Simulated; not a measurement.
# Ba3As4Li4, r2SCAN: a self-consistent calculation at fixed positions

Program: an electronic-structure code (development build), plane waves with its own PAW datasets. The cell is strained, with displaced atoms. It was generated, and needn't be a real material.

## Input

Lengths are in Å, energies in eV and positions fractional. Keys for the starting density, mixing and convergence are left out.

```yaml
crystal:
  lattice:
    - [0.058428, 7.477399, 0.033436]
    - [4.621104, 0.038309, 0.019601]
    - [2.307172, 3.721398, -7.748631]
  atoms:
    - { symbol: Ba, position: [0.991432, 0.986746, 0.005872] }
    - { symbol: Ba, position: [0.613673, 0.132071, 0.757317] }
    - { symbol: Ba, position: [0.395292, 0.863606, 0.266393] }
    - { symbol: As, position: [0.653782, 0.467677, 0.994695] }
    - { symbol: As, position: [0.340873, 0.523779, 0.994964] }
    - { symbol: As, position: [0.215693, 0.198443, 0.577073] }
    - { symbol: As, position: [0.819741, 0.807007, 0.394887] }
    - { symbol: Li, position: [0.594734, 0.303808, 0.390582] }
    - { symbol: Li, position: [0.036834, 0.313825, 0.365881] }
    - { symbol: Li, position: [0.379932, 0.669052, 0.627353] }
    - { symbol: Li, position: [0.958599, 0.671519, 0.644911] }
kpoints:
  mp_grid: { grid: [3, 4, 3], shift: [0.0, 0.0, 0.0] }
magnetization:
  spin_polarized: false
scf:
  occupations: { method: fermi_dirac }
  lower_state_search: "off"
hamiltonian:
  pseudopotentials: { kind: paw }
  xc: r2scan
basis:
  ecutwfc: 500
```

## Result

- Free energy: -38183.6101 eV per cell, -3471.2373 eV per atom (its zero depends on the PAW datasets)
- Energy extrapolated to zero smearing: -38183.6085 eV per cell
- Valence electrons: 102
- k-points at the start of the run: 19
- Spin: not polarised

Electrons near each atom are the smooth valence density's integral over a sphere (radii in Å: Ba 1.40, As 1.40, Li 1.40). The spheres may overlap, only waves up to 11 Å⁻¹ are summed, and the values aren't ionic charges.

| Atom | Electrons |
|---|---|
| Ba 1 | 7.37 |
| Ba 2 | 7.44 |
| Ba 3 | 7.41 |
| As 4 | 14.26 |
| As 5 | 14.22 |
| As 6 | 14.12 |
| As 7 | 14.08 |
| Li 8 | 2.65 |
| Li 9 | 2.62 |
| Li 10 | 2.62 |
| Li 11 | 2.57 |

Long-wave Fourier components of the smooth valence density, as its integral over the cell times exp(-iG·r), in electrons:

| h k l | d, Å | Re | Im |
|---|---|---|---|
| 0 0 1 | 7.775 | 4.78 | -1.12 |
| 1 0 0 | 6.762 | -9.77 | -0.74 |
| 1 0 1 | 6.714 | -9.30 | 0.35 |
| 0 1 0 | 4.439 | -6.23 | -0.46 |
| 0 1 1 | 4.419 | -7.66 | -1.34 |
| 1 0 -1 | 4.278 | -20.9 | 4.91 |
| 1 0 2 | 4.242 | -19.8 | -3.88 |
| 1 1 1 | 3.959 | 32.8 | 1.52 |
| 1 -1 0 | 3.903 | 26.2 | -2.04 |
| 0 0 2 | 3.887 | 27.6 | 4.38 |
| 2 0 1 | 3.738 | 20.7 | -4.93 |
| 1 1 0 | 3.545 | 2.92 | 3.97 |
| 1 1 2 | 3.511 | 2.68 | 0.77 |
| 1 -1 1 | 3.491 | -2.11 | -0.29 |

This state isn't known to be the ground state.
